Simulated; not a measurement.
# GeAg2S4Ba, r2SCAN: a self-consistent calculation at fixed positions

Program: an electronic-structure code (development build), plane waves with its own PAW datasets. The cell is strained, with displaced atoms. It was generated, and needn't be a real material.

## Input

Lengths are in Å, energies in eV and positions fractional. Keys for the starting density, mixing and convergence are left out.

```yaml
crystal:
  lattice:
    - [-3.458807, 3.44305, 4.078129]
    - [3.62379, -3.40415, 4.185513]
    - [3.483651, 3.428993, -4.044998]
  atoms:
    - { symbol: Ge, position: [0.490092, 0.48606, 0.032561] }
    - { symbol: Ag, position: [0.786637, 0.25753, 0.564586] }
    - { symbol: Ag, position: [0.232756, 0.765498, 0.486088] }
    - { symbol: S, position: [0.497161, 0.548291, 0.333515] }
    - { symbol: S, position: [0.508772, 0.877407, 0.99102] }
    - { symbol: S, position: [0.133888, 0.16846, 0.616387] }
    - { symbol: S, position: [0.894579, 0.465511, 0.059406] }
    - { symbol: Ba, position: [0.030187, 0.0069, 0.007729] }
kpoints:
  mp_grid: { grid: [4, 4, 4], shift: [0.0, 0.5, 0.0] }
magnetization:
  spin_polarized: false
scf:
  occupations: { method: fermi_dirac }
  lower_state_search: "off"
hamiltonian:
  pseudopotentials: { kind: paw }
  xc: r2scan
basis:
  ecutwfc: 500
```

## Result

- Free energy: -29102.0809 eV per cell, -3637.7601 eV per atom (its zero depends on the PAW datasets)
- Energy extrapolated to zero smearing: -29102.0806 eV per cell
- Valence electrons: 86
- k-points at the start of the run: 32
- Spin: not polarised

Electrons near each atom are the smooth valence density's integral over a sphere (radii in Å: Ge 1.40, Ag 1.40, S 1.32, Ba 1.40). The spheres may overlap, only waves up to 11 Å⁻¹ are summed, and the values aren't ionic charges.

| Atom | Electrons |
|---|---|
| Ge 1 | 13.60 |
| Ag 2 | 18.03 |
| Ag 3 | 18.09 |
| S 4 | 5.97 |
| S 5 | 5.21 |
| S 6 | 5.41 |
| S 7 | 5.36 |
| Ba 8 | 7.31 |

Long-wave Fourier components of the smooth valence density, as the integral over the cell of the density times exp(-iG·r), in electrons:

| h k l | d, Å | Re | Im |
|---|---|---|---|
| 0 1 0 | 5.494 | -7.86 | -1.85 |
| 1 0 0 | 5.307 | -2.46 | -2.77 |
| 1 0 -1 | 5.283 | -7.11 | -2.72 |
| 0 1 -1 | 5.258 | -17.4 | -6.73 |
| 0 0 1 | 4.956 | -9.83 | -0.04 |
| 1 -1 0 | 4.922 | -12.1 | 2.24 |
| 1 1 -1 | 4.129 | -21.2 | 3.33 |
| 1 -1 -1 | 3.551 | 33.3 | 5.88 |
| 1 -1 1 | 3.436 | 29.8 | -6.40 |
| 1 1 0 | 3.227 | 37.4 | -10.9 |
| 0 2 -1 | 3.196 | 40.2 | 14.7 |
| 2 0 -1 | 3.131 | 37.9 | 10.1 |
| 1 1 -2 | 3.120 | 34.0 | 1.71 |
| 0 1 1 | 2.994 | 1.13 | 6.35 |

This state isn't known to be the ground state.
